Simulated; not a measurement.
# GaK, LDA: a self-consistent calculation at fixed positions

Program: an electronic-structure code (development build), plane waves with its own PAW datasets. The cell is a known structure type with other elements put in, at an estimated volume. It was generated, and needn't be a real material.

## Input

Lengths are in Å, energies in eV and positions fractional. Keys for the starting density, mixing and convergence are left out.

```yaml
crystal:
  lattice:
    - [3.633875, 0.0, 0.0]
    - [0.0, 3.633875, 0.0]
    - [0.0, 0.0, 3.633875]
  atoms:
    - { symbol: Ga, position: [0.5, 0.5, 0.5] }
    - { symbol: K, position: [0.0, 0.0, 0.0] }
kpoints:
  mp_grid: { grid: [5, 5, 5], shift: [0.0, 0.0, 0.0] }
magnetization:
  spin_polarized: false
scf:
  occupations: { method: fermi_dirac, width: 0.126 }
  lower_state_search: "off"
hamiltonian:
  pseudopotentials: { kind: paw }
  xc: lda
basis:
  ecutwfc: 420
```

## Result

- Free energy: -5202.6174 eV per cell, -2601.3087 eV per atom (its zero depends on the PAW datasets)
- Energy extrapolated to zero smearing: -5202.5814 eV per cell
- Valence electrons: 22
- k-points at the start of the run: 10
- Spin: not polarised

Electrons near each atom are the smooth valence density's integral over a sphere (radii in Å: Ga 1.40, K 1.40). The spheres may overlap, only waves up to 11 Å⁻¹ are summed, and the values aren't ionic charges.

| Atom | Electrons |
|---|---|
| Ga 1 | 11.75 |
| K 2 | 8.09 |

Long-wave Fourier components of the smooth valence density, as its integral over the cell times exp(-iG·r), in electrons:

| h k l | d, Å | Re | Im |
|---|---|---|---|
| 0 0 1 | 3.634 | -4.13 | 0.00 |
| 0 1 0 | 3.634 | -4.13 | 0.00 |
| 1 0 0 | 3.634 | -4.13 | 0.00 |
| 0 1 1 | 2.570 | 12.5 | 0.00 |
| 0 1 -1 | 2.570 | 12.5 | 0.00 |
| 1 0 1 | 2.570 | 12.5 | 0.00 |
| 1 0 -1 | 2.570 | 12.5 | 0.00 |
| 1 1 0 | 2.570 | 12.5 | 0.00 |
| 1 -1 0 | 2.570 | 12.5 | 0.00 |
| 1 1 1 | 2.098 | -3.92 | 0.00 |
| 1 1 -1 | 2.098 | -3.92 | 0.00 |
| 1 -1 1 | 2.098 | -3.92 | 0.00 |
| 1 -1 -1 | 2.098 | -3.92 | 0.00 |
| 0 0 2 | 1.817 | 8.83 | 0.00 |

This state isn't known to be the ground state.
